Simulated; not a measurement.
# NiBi2BrO4, a composed functional: a self-consistent calculation at fixed positions

Program: an electronic-structure code (development build), plane waves with its own PAW datasets. The cell is a known structure type with other elements put in, then strained and with its atoms displaced. It was generated, and needn't be a real material.

## Input

Lengths are in Å, energies in eV and positions fractional. Keys for the starting density, mixing and convergence are left out.

```yaml
crystal:
  lattice:
    - [3.822492, 0.059393, 0.041193]
    - [0.059393, 3.727839, 0.055398]
    - [0.097696, 0.131385, 9.019395]
  atoms:
    - { symbol: Ni, position: [0.998838, 0.012021, 0.992674] }
    - { symbol: Bi, position: [0.506228, 0.512837, 0.738977] }
    - { symbol: Bi, position: [0.495656, 0.503809, 0.273323] }
    - { symbol: Br, position: [0.979941, 0.99019, 0.500469] }
    - { symbol: O, position: [0.518217, 0.017777, 0.865139] }
    - { symbol: O, position: [0.992313, 0.508563, 0.861992] }
    - { symbol: O, position: [0.537613, 0.012362, 0.143018] }
    - { symbol: O, position: [0.97192, 0.498563, 0.151594] }
kpoints:
  mp_grid: { grid: [5, 5, 2], shift: [0.5, 0.0, 0.0] }
magnetization:
  spin_polarized: false
scf:
  occupations: { method: fermi_dirac }
  lower_state_search: "off"
hamiltonian:
  pseudopotentials: { kind: paw }
  xc:
    exchange: { pbe: { weight: 1.0, kappa: 1.062, mu: 0.1642 } }
    correlation: pbe
basis:
  ecutwfc: 420
```

## Result

- Free energy: -35430.7864 eV per cell, -4428.8483 eV per atom (its zero depends on the PAW datasets)
- Energy extrapolated to zero smearing: -35430.6682 eV per cell
- Valence electrons: 79
- k-points at the start of the run: 26
- Spin: not polarised

Electrons near each atom are the smooth valence density's integral over a sphere (radii in Å: Ni 1.38, Bi 1.40, Br 1.40, O 0.95). The spheres may overlap, only waves up to 11 Å⁻¹ are summed, and the values aren't ionic charges.

| Atom | Electrons |
|---|---|
| Ni 1 | 17.11 |
| Bi 2 | 12.83 |
| Bi 3 | 12.85 |
| Br 4 | 6.08 |
| O 5 | 5.61 |
| O 6 | 5.60 |
| O 7 | 5.57 |
| O 8 | 5.57 |

Long-wave Fourier components of the smooth valence density, as its integral over the cell times exp(-iG·r), in electrons:

| h k l | d, Å | Re | Im |
|---|---|---|---|
| 0 0 1 | 9.015 | 22.6 | 0.41 |
| 0 0 2 | 4.508 | -5.15 | 3.31 |
| 1 0 0 | 3.820 | -0.39 | 3.60 |
| 0 1 0 | 3.725 | -0.42 | -0.58 |
| 1 0 1 | 3.544 | 12.9 | 1.85 |
| 1 0 -1 | 3.491 | 12.1 | 0.91 |
| 0 1 1 | 3.479 | 12.3 | -1.14 |
| 0 1 -1 | 3.408 | 13.5 | -2.53 |
| 0 0 3 | 3.005 | -0.24 | 2.93 |
| 1 0 2 | 2.945 | 31.5 | -0.09 |
| 0 1 2 | 2.913 | 31.3 | -1.56 |
| 1 0 -2 | 2.885 | 28.7 | -0.37 |
| 0 1 -2 | 2.832 | 30.4 | -1.45 |
| 1 1 0 | 2.709 | 12.8 | 0.24 |

This state isn't known to be the ground state.
